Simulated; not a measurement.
# C2CuRb, CAM-B3LYP: a self-consistent calculation at fixed positions

Program: an electronic-structure code (development build), plane waves with its own PAW datasets. The cell is strained, with displaced atoms. It was generated, and needn't be a real material.

## Input

Lengths are in Å, energies in eV and positions fractional. Keys for the starting density, mixing and convergence are left out.

```yaml
crystal:
  lattice:
    - [4.547674, 0.002496, 0.04494]
    - [0.002496, 4.449323, -0.000131]
    - [0.049542, -0.000145, 4.948589]
  atoms:
    - { symbol: C, position: [0.001066, 0.999397, 0.377598] }
    - { symbol: C, position: [0.99987, 0.996764, 0.617681] }
    - { symbol: Cu, position: [0.001044, 0.997175, 0.998211] }
    - { symbol: Rb, position: [0.503572, 0.506714, 0.495446] }
kpoints:
  mp_grid: { grid: [3, 3, 2], shift: [0, 0, 0] }
magnetization:
  spin_polarized: false
scf:
  occupations: { method: gaussian, width: 0.1277 }
hamiltonian:
  pseudopotentials: { kind: paw }
  xc: cam_b3lyp
basis:
  ecutwfc: 420
```

## Result

The hybrid ran on the mesh above. Its free energy and density were then corrected to a 4×4×4 mesh, by adding the change that a BLYP run showed between the two meshes.

- Free energy: -10419.0759 eV per cell, -2604.7690 eV per atom (its zero depends on the PAW datasets)
- Valence electrons: 36
- k-points at the start of the run: 10
- Spin: not polarised

Electrons near each atom are the smooth valence density's integral over a sphere (radii in Å: C 1.06, Cu 1.40, Rb 1.40). The spheres may overlap, only waves up to 11 Å⁻¹ are summed, and the values aren't ionic charges.

| Atom | Electrons |
|---|---|
| C 1 | 4.47 |
| C 2 | 4.46 |
| Cu 3 | 18.90 |
| Rb 4 | 7.41 |

Long-wave Fourier components of the smooth valence density, as its integral over the cell times exp(-iG·r), in electrons:

| h k l | d, Å | Re | Im |
|---|---|---|---|
| 0 0 1 | 4.948 | 5.57 | -0.07 |
| 1 0 0 | 4.547 | 17.2 | 0.01 |
| 0 1 0 | 4.449 | 17.2 | 0.63 |
| 1 0 1 | 3.382 | 16.2 | 0.06 |
| 1 0 -1 | 3.315 | 16.1 | -0.44 |
| 0 1 -1 | 3.308 | 16.1 | -0.22 |
| 0 1 1 | 3.308 | 16.1 | 0.27 |
| 1 1 0 | 3.182 | 24.5 | -0.07 |
| 1 -1 0 | 3.178 | 24.5 | -0.35 |
| 1 1 1 | 2.693 | 7.20 | 0.36 |
| 1 -1 1 | 2.691 | 7.25 | -0.35 |
| 1 1 -1 | 2.659 | 7.32 | 0.34 |
| 1 -1 -1 | 2.657 | 7.25 | -0.37 |
| 0 0 2 | 2.474 | 16.6 | 0.48 |

This state isn't known to be the ground state.
